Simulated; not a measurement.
# PrC, PBE +U with spin-orbit coupling: a self-consistent calculation at fixed positions

Program: an electronic-structure code (development build), plane waves with its own PAW datasets. The cell is a known structure type with other elements put in, then strained and with its atoms displaced. It was generated, and needn't be a real material.

## Input

Lengths are in Å, energies in eV and positions fractional. Keys for the starting density, mixing and convergence are left out.

```yaml
crystal:
  lattice:
    - [3.387614, -0.034702, -0.006807]
    - [-1.72386, 3.069893, -0.038569]
    - [-0.006646, -0.047319, 3.367687]
  atoms:
    - { symbol: Pr, position: [0.04137, 0.003422, 0.967714], spin: 2, spin_axis: [0.99995, -0.01024, -0.00201] }
    - { symbol: C, position: [0.602476, 0.254079, 0.478139] }
kpoints:
  mp_grid: { grid: [6, 6, 5], shift: [0.5, 0.0, 0.5] }
magnetization:
  noncollinear: true
  spin_orbit: true
scf:
  occupations: { method: methfessel_paxton, width: 0.2525 }
hamiltonian:
  pseudopotentials: { kind: paw_fr }
  xc: pbe
  hubbard:
    projectors: all-electron-ortho-atomic
    sites: [{ species: Pr, l: f, u_eff: 2.23 }]
basis:
  ecutwfc: 420
```

## Result

- Free energy: -7190.2853 eV per cell, -3595.1427 eV per atom (its zero depends on the PAW datasets)
- Energy extrapolated to zero smearing: -7190.2837 eV per cell
- Valence electrons: 17
- k-points at the start of the run: 180
- Spin: spinor wavefunctions
- Total spin moment of the cell: about (1.2, 0.7, 0.0) μB

Electrons near each atom are the smooth valence density's integral over a sphere (radii in Å: Pr 1.40, C 1.06). The spheres may overlap, only waves up to 11 Å⁻¹ are summed, and the values aren't ionic charges. The spin moments are the program's own, under a smooth weight round each atom that overlaps its neighbours', so an atom can show some of a neighbour's spin and they needn't add up to the total.

| Atom | Electrons | Spin moment (x, y, z), μB |
|---|---|---|
| Pr 1 | 10.65 | 1.29, 0.75, -0.03 |
| C 2 | 3.61 | -0.15, -0.09, 0.02 |

Eigenvalues of the Hubbard occupation matrices (spin and orbital together):

- Pr 1 4f: 0.01 0.01 0.02 0.02 0.02 0.02 0.04 0.04 0.04 0.05 0.05 0.06 0.91 0.95

Long-wave Fourier components of the smooth valence density, as its integral over the cell times exp(-iG·r), in electrons:

| h k l | d, Å | Re | Im |
|---|---|---|---|
| 0 0 1 | 3.367 | 3.65 | 0.94 |
| 0 1 0 | 3.051 | 5.74 | -2.68 |
| 1 -1 0 | 2.987 | 4.04 | -3.36 |
| 1 0 0 | 2.937 | 3.35 | 0.03 |
| 0 1 -1 | 2.293 | 3.63 | 0.75 |
| 1 -1 1 | 2.245 | 3.99 | 1.15 |
| 1 0 -1 | 2.232 | 4.04 | -2.36 |
| 0 1 1 | 2.230 | 3.04 | 2.02 |
| 1 -1 -1 | 2.224 | 3.90 | -0.37 |
| 1 0 1 | 2.194 | 4.38 | -0.71 |
| 1 -2 0 | 1.760 | 2.12 | -0.78 |
| 1 1 0 | 1.728 | 1.70 | 0.23 |
| 2 -1 0 | 1.694 | 1.65 | -0.35 |
| 0 0 2 | 1.683 | 1.72 | 0.66 |

This state isn't known to be the ground state. An open f shell has many self-consistent states, and a run often ends in a higher one.
